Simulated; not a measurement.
# Bi6Se8, PBE: a self-consistent calculation at fixed positions

Program: an electronic-structure code (development build), plane waves with its own PAW datasets. The cell is a known structure type with other elements put in, at an estimated volume. It was generated, and needn't be a real material.

## Input

Lengths are in Å, energies in eV and positions fractional. Keys for the starting density, mixing and convergence are left out.

```yaml
crystal:
  lattice:
    - [-4.409123, 4.409123, 4.409123]
    - [4.409123, -4.409123, 4.409123]
    - [4.409123, 4.409123, -4.409123]
  atoms:
    - { symbol: Bi, position: [0.25, 0.625, 0.375] }
    - { symbol: Bi, position: [0.375, 0.25, 0.625] }
    - { symbol: Bi, position: [0.75, 0.875, 0.125] }
    - { symbol: Bi, position: [0.125, 0.75, 0.875] }
    - { symbol: Bi, position: [0.625, 0.375, 0.25] }
    - { symbol: Bi, position: [0.875, 0.125, 0.75] }
    - { symbol: Se, position: [0.166, 0.166, 0.166] }
    - { symbol: Se, position: [0.834, 0.5, 0.0] }
    - { symbol: Se, position: [0.5, 0.0, 0.334] }
    - { symbol: Se, position: [0.0, 0.834, 0.5] }
    - { symbol: Se, position: [0.334, 0.5, 0.0] }
    - { symbol: Se, position: [0.666, 0.666, 0.666] }
    - { symbol: Se, position: [0.0, 0.334, 0.5] }
    - { symbol: Se, position: [0.5, 0.0, 0.834] }
kpoints:
  mp_grid: { grid: [3, 3, 3], shift: [0.0, 0.0, 0.0] }
magnetization:
  spin_polarized: false
scf:
  occupations: { method: fermi_dirac }
  lower_state_search: "off"
hamiltonian:
  pseudopotentials: { kind: paw }
  xc: pbe
basis:
  ecutwfc: 420
```

## Result

- Free energy: -118134.0817 eV per cell, -8438.1487 eV per atom (its zero depends on the PAW datasets)
- Energy extrapolated to zero smearing: -118133.9574 eV per cell
- Valence electrons: 218
- k-points at the start of the run: 4
- Spin: not polarised

Electrons near each atom are the smooth valence density's integral over a sphere (radii in Å: Bi 1.40, Se 1.40). The spheres may overlap, only waves up to 11 Å⁻¹ are summed, and the values aren't ionic charges.

| Atom | Electrons |
|---|---|
| Bi 1 | 12.66 |
| Bi 2 | 12.66 |
| Bi 3 | 12.66 |
| Bi 4 | 12.66 |
| Bi 5 | 12.66 |
| Bi 6 | 12.66 |
| Se 7 | 14.99 |
| Se 8 | 14.99 |
| Se 9 | 14.99 |
| Se 10 | 14.99 |
| Se 11 | 14.99 |
| Se 12 | 14.99 |
| Se 13 | 14.99 |
| Se 14 | 14.99 |

Long-wave Fourier components of the smooth valence density, as its integral over the cell times exp(-iG·r), in electrons:

| h k l | d, Å | Re | Im |
|---|---|---|---|
| 0 2 -1 | 3.600 | 17.5 | 5.17 |
| 1 1 0 | 3.600 | -17.5 | 5.17 |
| 1 1 -2 | 3.600 | 17.5 | -5.17 |
| 2 0 -1 | 3.600 | -17.5 | -5.17 |
| 0 1 1 | 3.600 | -17.5 | 5.17 |
| 0 1 -2 | 3.600 | -17.5 | 5.17 |
| 1 0 1 | 3.600 | -17.5 | 5.17 |
| 1 0 -2 | 3.600 | 17.5 | -5.17 |
| 1 -2 0 | 3.600 | -17.5 | 5.17 |
| 1 -2 1 | 3.600 | 17.5 | -5.17 |
| 2 -1 0 | 3.600 | 17.5 | 5.17 |
| 2 -1 -1 | 3.600 | 17.5 | 5.17 |
| 0 0 2 | 3.118 | 6.33 | 0.00 |
| 0 2 0 | 3.118 | 6.33 | 0.00 |

This state isn't known to be the ground state.
